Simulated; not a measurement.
# KTaSi3, a composed functional: a self-consistent calculation at fixed positions

Program: an electronic-structure code (development build), plane waves with its own PAW datasets. The cell is a known structure type with other elements put in, at an estimated volume. It was generated, and needn't be a real material.

## Input

Lengths are in Å, energies in eV and positions fractional. Keys for the starting density, mixing and convergence are left out.

```yaml
crystal:
  lattice:
    - [4.363862, 0.0, 0.0]
    - [0.0, 4.363862, 0.0]
    - [0.0, 0.0, 4.363862]
  atoms:
    - { symbol: K, position: [0.0, 0.0, 0.0] }
    - { symbol: Ta, position: [0.5, 0.5, 0.5] }
    - { symbol: Si, position: [0.5, 0.5, 0.0] }
    - { symbol: Si, position: [0.0, 0.5, 0.5] }
    - { symbol: Si, position: [0.5, 0.0, 0.5] }
kpoints:
  mp_grid: { grid: [4, 4, 4], shift: [0.5, 0.5, 0.5] }
magnetization:
  spin_polarized: false
scf:
  occupations: { method: cold, width: 0.1907 }
  lower_state_search: "off"
hamiltonian:
  pseudopotentials: { kind: paw }
  xc: { exchange: { pbe: 0.22, rpw86: 0.78 }, correlation: pbe }
basis:
  ecutwfc: 420
```

## Result

- Free energy: -13469.2107 eV per cell, -2693.8421 eV per atom (its zero depends on the PAW datasets)
- Energy extrapolated to zero smearing: -13469.2144 eV per cell
- Valence electrons: 34
- k-points at the start of the run: 4
- Spin: not polarised

Electrons near each atom are the smooth valence density's integral over a sphere (radii in Å: K 1.40, Ta 1.40, Si 1.40). The spheres may overlap, only waves up to 11 Å⁻¹ are summed, and the values aren't ionic charges.

| Atom | Electrons |
|---|---|
| K 1 | 8.06 |
| Ta 2 | 12.91 |
| Si 3 | 3.97 |
| Si 4 | 3.97 |
| Si 5 | 3.97 |

Long-wave Fourier components of the smooth valence density, as its integral over the cell times exp(-iG·r), in electrons:

| h k l | d, Å | Re | Im |
|---|---|---|---|
| 0 0 1 | 4.364 | -5.15 | 0.00 |
| 0 1 0 | 4.364 | -5.15 | 0.00 |
| 1 0 0 | 4.364 | -5.15 | 0.00 |
| 0 1 1 | 3.086 | 11.1 | 0.00 |
| 0 1 -1 | 3.086 | 11.1 | 0.00 |
| 1 0 1 | 3.086 | 11.1 | 0.00 |
| 1 0 -1 | 3.086 | 11.1 | 0.00 |
| 1 1 0 | 3.086 | 11.1 | 0.00 |
| 1 -1 0 | 3.086 | 11.1 | 0.00 |
| 1 1 1 | 2.519 | 0.63 | 0.00 |
| 1 1 -1 | 2.519 | 0.63 | 0.00 |
| 1 -1 1 | 2.519 | 0.63 | 0.00 |
| 1 -1 -1 | 2.519 | 0.63 | 0.00 |
| 0 0 2 | 2.182 | 7.95 | 0.00 |

This state isn't known to be the ground state.
